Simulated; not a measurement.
# CdEu2Pb, PBE: a self-consistent calculation at fixed positions

Program: an electronic-structure code (development build), plane waves with its own PAW datasets. The cell is a known structure type with other elements put in, then strained and with its atoms displaced. It was generated, and needn't be a real material.

## Input

Lengths are in Å, energies in eV and positions fractional. Keys for the starting density, mixing and convergence are left out.

```yaml
crystal:
  lattice:
    - [-0.027468, 4.003796, 4.001602]
    - [4.010135, 0.001056, 3.973078]
    - [4.060898, 4.026035, -0.049707]
  atoms:
    - { symbol: Cd, position: [0.751543, 0.74084, 0.769539] }
    - { symbol: Eu, position: [0.236528, 0.266799, 0.20842] }
    - { symbol: Pb, position: [2.0e-06, 0.994944, 0.023781] }
    - { symbol: Eu, position: [0.536191, 0.527487, 0.468069] }
kpoints:
  mp_grid: { grid: [4, 4, 4], shift: [0.0, 0.5, 0.5] }
magnetization:
  spin_polarized: false
scf:
  occupations: { method: fermi_dirac }
  lower_state_search: "off"
hamiltonian:
  pseudopotentials: { kind: paw }
  xc: pbe
basis:
  ecutwfc: 420
```

## Result

- Free energy: -37680.8984 eV per cell, -9420.2246 eV per atom (its zero depends on the PAW datasets)
- Energy extrapolated to zero smearing: -37680.0388 eV per cell
- Valence electrons: 68
- k-points at the start of the run: 32
- Spin: not polarised

Electrons near each atom are the smooth valence density's integral over a sphere (radii in Å: Cd 1.40, Eu 1.40, Pb 1.40). The spheres may overlap, only waves up to 11 Å⁻¹ are summed, and the values aren't ionic charges.

| Atom | Electrons |
|---|---|
| Cd 1 | 18.66 |
| Eu 2 | 14.78 |
| Pb 3 | 12.02 |
| Eu 4 | 14.76 |

Long-wave Fourier components of the smooth valence density, as its integral over the cell times exp(-iG·r), in electrons:

| h k l | d, Å | Re | Im |
|---|---|---|---|
| 0 0 1 | 4.695 | 3.24 | -0.04 |
| 1 0 0 | 4.660 | -0.72 | 6.81 |
| 1 1 1 | 4.618 | -6.50 | -2.84 |
| 0 1 0 | 4.617 | -4.46 | 6.44 |
| 0 1 1 | 4.049 | -6.06 | -1.63 |
| 1 0 1 | 4.014 | -5.42 | -3.75 |
| 1 1 0 | 4.012 | -7.11 | -4.90 |
| 1 0 -1 | 2.878 | 37.6 | -2.94 |
| 1 1 2 | 2.859 | 36.9 | 0.06 |
| 0 1 -1 | 2.845 | 36.8 | -3.06 |
| 1 -1 0 | 2.842 | 38.0 | 0.14 |
| 2 1 1 | 2.830 | 36.7 | -2.78 |
| 1 2 1 | 2.822 | 37.3 | -2.92 |
| 0 1 2 | 2.456 | -7.43 | -7.36 |

This state isn't known to be the ground state.
